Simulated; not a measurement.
# Cd2O8C3P, r2SCAN: a self-consistent calculation at fixed positions

Program: an electronic-structure code (development build), plane waves with its own PAW datasets. The cell is a crystal's, with a point defect. It was generated, and needn't be a real material.

## Input

Lengths are in Å, energies in eV and positions fractional. Keys for the starting density, mixing and convergence are left out.

```yaml
crystal:
  lattice:
    - [5.957554, 0.09726, -0.048888]
    - [0.087678, 5.487158, -0.028635]
    - [-2.457085, -0.068462, 5.512341]
  atoms:
    - { symbol: Cd, position: [0.005094, 0.009338, 0.007041] }
    - { symbol: Cd, position: [0.492118, 0.495903, 0.500929] }
    - { symbol: O, position: [0.891831, 0.216966, 0.263268] }
    - { symbol: O, position: [0.613375, 0.74066, 0.237756] }
    - { symbol: O, position: [0.112395, 0.766742, 0.728966] }
    - { symbol: O, position: [0.382985, 0.266458, 0.745354] }
    - { symbol: O, position: [0.823719, 0.202306, 0.613704] }
    - { symbol: O, position: [0.671042, 0.701329, 0.889164] }
    - { symbol: O, position: [0.176693, 0.80581, 0.383854] }
    - { symbol: O, position: [0.328019, 0.288211, 0.110664] }
    - { symbol: C, position: [0.924677, 0.111591, 0.46479] }
    - { symbol: C, position: [0.583873, 0.614411, 0.035452] }
    - { symbol: C, position: [0.077785, 0.86927, 0.535168] }
    - { symbol: P, position: [0.410624, 0.370971, 0.952071] }
kpoints:
  mp_grid: { grid: [4, 4, 4], shift: [0.5, 0.5, 0.0] }
magnetization:
  spin_polarized: false
scf:
  occupations: { method: fermi_dirac, width: 0.0119 }
  lower_state_search: "off"
hamiltonian:
  pseudopotentials: { kind: paw }
  xc: r2scan
total_charge: -2
basis:
  ecutwfc: 500
```

## Result

- Free energy: -22575.8068 eV per cell, -1612.5576 eV per atom (its zero depends on the PAW datasets)
- Energy extrapolated to zero smearing: -22575.8058 eV per cell
- Valence electrons: 107
- k-points at the start of the run: 32
- Spin: not polarised

Electrons near each atom are the smooth valence density's integral over a sphere (radii in Å: Cd 1.40, O 0.95, C 1.06, P 1.39). The spheres may overlap, only waves up to 11 Å⁻¹ are summed, and the values aren't ionic charges.

| Atom | Electrons |
|---|---|
| Cd 1 | 18.65 |
| Cd 2 | 18.63 |
| O 3 | 5.96 |
| O 4 | 5.88 |
| O 5 | 6.03 |
| O 6 | 6.21 |
| O 7 | 5.88 |
| O 8 | 5.96 |
| O 9 | 5.95 |
| O 10 | 6.17 |
| C 11 | 5.20 |
| C 12 | 5.38 |
| C 13 | 5.51 |
| P 14 | 10.38 |

Long-wave Fourier components of the smooth valence density, as its integral over the cell times exp(-iG·r), in electrons:

| h k l | d, Å | Re | Im |
|---|---|---|---|
| 0 0 1 | 5.492 | -0.51 | -0.47 |
| 0 1 0 | 5.485 | 1.12 | -1.52 |
| 1 0 0 | 5.420 | -0.20 | -1.77 |
| 1 0 -1 | 5.041 | 11.3 | 1.89 |
| 1 1 0 | 3.905 | 41.8 | -0.31 |
| 0 1 -1 | 3.901 | 18.2 | 1.62 |
| 0 1 1 | 3.861 | 18.8 | -2.38 |
| 1 -1 0 | 3.808 | 42.3 | 0.68 |
| 1 1 -1 | 3.773 | -6.47 | -2.80 |
| 1 -1 -1 | 3.652 | 5.77 | 1.33 |
| 1 0 1 | 3.244 | 15.4 | 0.04 |
| 1 0 -2 | 3.002 | 0.85 | 0.01 |
| 2 0 -1 | 2.966 | -0.21 | -1.93 |
| 1 1 1 | 2.803 | -23.5 | -3.95 |

This state isn't known to be the ground state.
